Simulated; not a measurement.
# Ti8N8Br8, PBEsol: a self-consistent calculation at fixed positions

Program: an electronic-structure code (development build), plane waves with its own PAW datasets. The cell is disordered. It was generated, and needn't be a real material.

## Input

Lengths are in Å, energies in eV and positions fractional. Keys for the starting density, mixing and convergence are left out.

```yaml
crystal:
  lattice:
    - [8.69949, -0.464581, -0.014366]
    - [-1.360065, 6.839882, 1.387331]
    - [-0.153023, 0.564882, 8.482054]
  atoms:
    - { symbol: Ti, position: [0.840032, 0.793622, 0.223354], spin: 1.0 }
    - { symbol: Ti, position: [0.456879, 0.058089, 0.564592], spin: 1.0 }
    - { symbol: Ti, position: [0.680767, 0.942506, 0.87313], spin: 1.0 }
    - { symbol: Ti, position: [0.036156, 0.778862, 0.87054], spin: 1.0 }
    - { symbol: Ti, position: [0.199335, 0.489136, 0.235977], spin: 1.0 }
    - { symbol: Ti, position: [0.562427, 0.032516, 0.204099], spin: 1.0 }
    - { symbol: Ti, position: [0.146578, 0.225216, 0.615383], spin: 1.0 }
    - { symbol: Ti, position: [0.071472, 0.671308, 0.521239], spin: 1.0 }
    - { symbol: "N", position: [0.02219, 0.147108, 0.915758] }
    - { symbol: "N", position: [0.203362, 0.059008, 0.381723] }
    - { symbol: "N", position: [0.837912, 0.205575, 0.034613] }
    - { symbol: "N", position: [0.657995, 0.791567, 0.613969] }
    - { symbol: "N", position: [0.342616, 0.237951, 0.157823] }
    - { symbol: "N", position: [0.64375, 0.32118, 0.82578] }
    - { symbol: "N", position: [0.105711, 0.452773, 0.821341] }
    - { symbol: "N", position: [0.043438, 0.159841, 0.154181] }
    - { symbol: Br, position: [0.721281, 0.484486, 0.545919] }
    - { symbol: Br, position: [0.839952, 0.177213, 0.442255] }
    - { symbol: Br, position: [0.387969, 0.602917, 0.630783] }
    - { symbol: Br, position: [0.535149, 0.438588, 0.289782] }
    - { symbol: Br, position: [0.440033, 0.545587, 0.955548] }
    - { symbol: Br, position: [0.368318, 0.171928, 0.889828] }
    - { symbol: Br, position: [0.190164, 0.91661, 0.15409] }
    - { symbol: Br, position: [0.735512, 0.49028, 0.031106] }
kpoints:
  mp_grid: { grid: [2, 3, 3], shift: [0.0, 0.0, 0.5] }
magnetization:
  spin_polarized: true
scf:
  occupations: { method: fermi_dirac }
hamiltonian:
  pseudopotentials: { kind: paw }
  xc: pbesol
basis:
  ecutwfc: 420
```

## Result

- Free energy: -44675.7598 eV per cell, -1861.4900 eV per atom (its zero depends on the PAW datasets)
- Energy extrapolated to zero smearing: -44675.3138 eV per cell
- Valence electrons: 192
- k-points at the start of the run: 10
- Spin: collinear
- Total spin moment of the cell: about 9.8 μB

Electrons near each atom are the smooth valence density's integral over a sphere (radii in Å: Ti 1.40, N 1.02, Br 1.40). The spheres may overlap, only waves up to 11 Å⁻¹ are summed, and the values aren't ionic charges. The spin moments are the program's own, from other spheres that don't overlap.

| Atom | Electrons | Spin moment, μB |
|---|---|---|
| Ti 1 | 10.38 | 1.04 |
| Ti 2 | 10.35 | 1.36 |
| Ti 3 | 10.33 | 1.02 |
| Ti 4 | 10.35 | 1.25 |
| Ti 5 | 10.32 | 1.15 |
| Ti 6 | 10.37 | 1.48 |
| Ti 7 | 10.37 | 0.89 |
| Ti 8 | 10.36 | 0.93 |
| N 9 | 4.26 | 0.01 |
| N 10 | 4.34 | -0.24 |
| N 11 | 4.26 | -0.10 |
| N 12 | 4.26 | -0.83 |
| N 13 | 4.38 | -0.01 |
| N 14 | 4.30 | -0.57 |
| N 15 | 4.27 | -0.21 |
| N 16 | 4.26 | 0.01 |
| Br 17 | 5.99 | -0.08 |
| Br 18 | 5.94 | -0.06 |
| Br 19 | 5.99 | -0.02 |
| Br 20 | 6.07 | -0.02 |
| Br 21 | 6.09 | -0.05 |
| Br 22 | 6.02 | -0.03 |
| Br 23 | 6.07 | -0.05 |
| Br 24 | 6.04 | -0.06 |

Long-wave Fourier components of the smooth valence density, as the integral over the cell of the density times exp(-iG·r), in electrons:

| h k l | d, Å | Re | Im |
|---|---|---|---|
| 1 0 0 | 8.444 | 3.18 | -5.27 |
| 0 0 1 | 8.198 | 5.84 | -3.92 |
| 0 1 0 | 6.653 | 9.86 | -8.29 |
| 1 0 1 | 6.013 | 0.76 | 10.6 |
| 0 1 1 | 6.000 | 2.55 | -3.87 |
| 1 -1 0 | 5.988 | 5.75 | -3.31 |
| 1 0 -1 | 5.759 | 1.76 | 10.8 |
| 1 -1 -1 | 5.397 | 12.1 | 7.43 |
| 1 1 0 | 4.696 | -17.1 | 19.4 |
| 0 1 -1 | 4.604 | 6.57 | 0.12 |
| 1 1 1 | 4.504 | 15.3 | 7.80 |
| 1 -1 1 | 4.419 | 5.63 | 0.65 |
| 2 0 0 | 4.222 | 1.12 | -26.5 |
| 0 0 2 | 4.099 | -1.03 | -8.94 |

This state isn't known to be the ground state.
